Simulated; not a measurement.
# P2Ni2Y, r2SCAN: a self-consistent calculation at fixed positions

Program: an electronic-structure code (development build), plane waves with its own PAW datasets. The cell is strained, with displaced atoms. It was generated, and needn't be a real material.

## Input

Lengths are in Å, energies in eV and positions fractional. Keys for the starting density, mixing and convergence are left out.

```yaml
crystal:
  lattice:
    - [-0.010901, 3.959297, 0.0006]
    - [3.943064, -0.010901, -0.000602]
    - [1.966809, 1.973472, -4.788571]
  atoms:
    - { symbol: P, position: [0.356946, 0.379878, 0.258129] }
    - { symbol: P, position: [0.62588, 0.62897, 0.74666] }
    - { symbol: Ni, position: [0.767516, 0.260951, 0.488703] }
    - { symbol: Ni, position: [0.24946, 0.731465, 0.508708] }
    - { symbol: "Y", position: [0.009581, 0.027772, 0.991197] }
kpoints:
  mp_grid: { grid: [5, 5, 4], shift: [0.5, 0.5, 0.0] }
magnetization:
  spin_polarized: false
scf:
  occupations: { method: fermi_dirac }
  lower_state_search: "off"
hamiltonian:
  pseudopotentials: { kind: paw }
  xc: r2scan
basis:
  ecutwfc: 500
```

## Result

- Free energy: -17073.8595 eV per cell, -3414.7719 eV per atom (its zero depends on the PAW datasets)
- Energy extrapolated to zero smearing: -17073.8319 eV per cell
- Valence electrons: 57
- k-points at the start of the run: 51
- Spin: not polarised

Electrons near each atom are the smooth valence density's integral over a sphere (radii in Å: P 1.39, Ni 1.38, Y 1.40). The spheres may overlap, only waves up to 11 Å⁻¹ are summed, and the values aren't ionic charges.

| Atom | Electrons |
|---|---|
| P 1 | 4.96 |
| P 2 | 4.90 |
| Ni 3 | 18.09 |
| Ni 4 | 18.08 |
| Y 5 | 8.88 |

Long-wave Fourier components of the smooth valence density, as the integral over the cell of the density times exp(-iG·r), in electrons:

| h k l | d, Å | Re | Im |
|---|---|---|---|
| 0 0 1 | 4.789 | -24.4 | 0.18 |
| 1 0 0 | 3.659 | 4.75 | -0.66 |
| 1 0 1 | 3.659 | 2.94 | -0.19 |
| 0 1 1 | 3.647 | 3.83 | -0.60 |
| 0 1 0 | 3.646 | -0.03 | -1.09 |
| 1 -1 0 | 2.802 | -18.6 | 2.87 |
| 1 1 1 | 2.786 | -18.7 | -0.25 |
| 1 0 -1 | 2.486 | 2.71 | -0.17 |
| 1 0 2 | 2.485 | 3.86 | 0.30 |
| 0 1 2 | 2.482 | 6.46 | -0.32 |
| 0 1 -1 | 2.481 | 9.31 | -0.88 |
| 1 -1 -1 | 2.419 | 27.8 | -1.88 |
| 1 -1 1 | 2.418 | 27.9 | -1.03 |
| 1 1 2 | 2.408 | 27.9 | -0.80 |

This state isn't known to be the ground state. Spin polarisation was switched off, and a magnetic state may lie much lower.
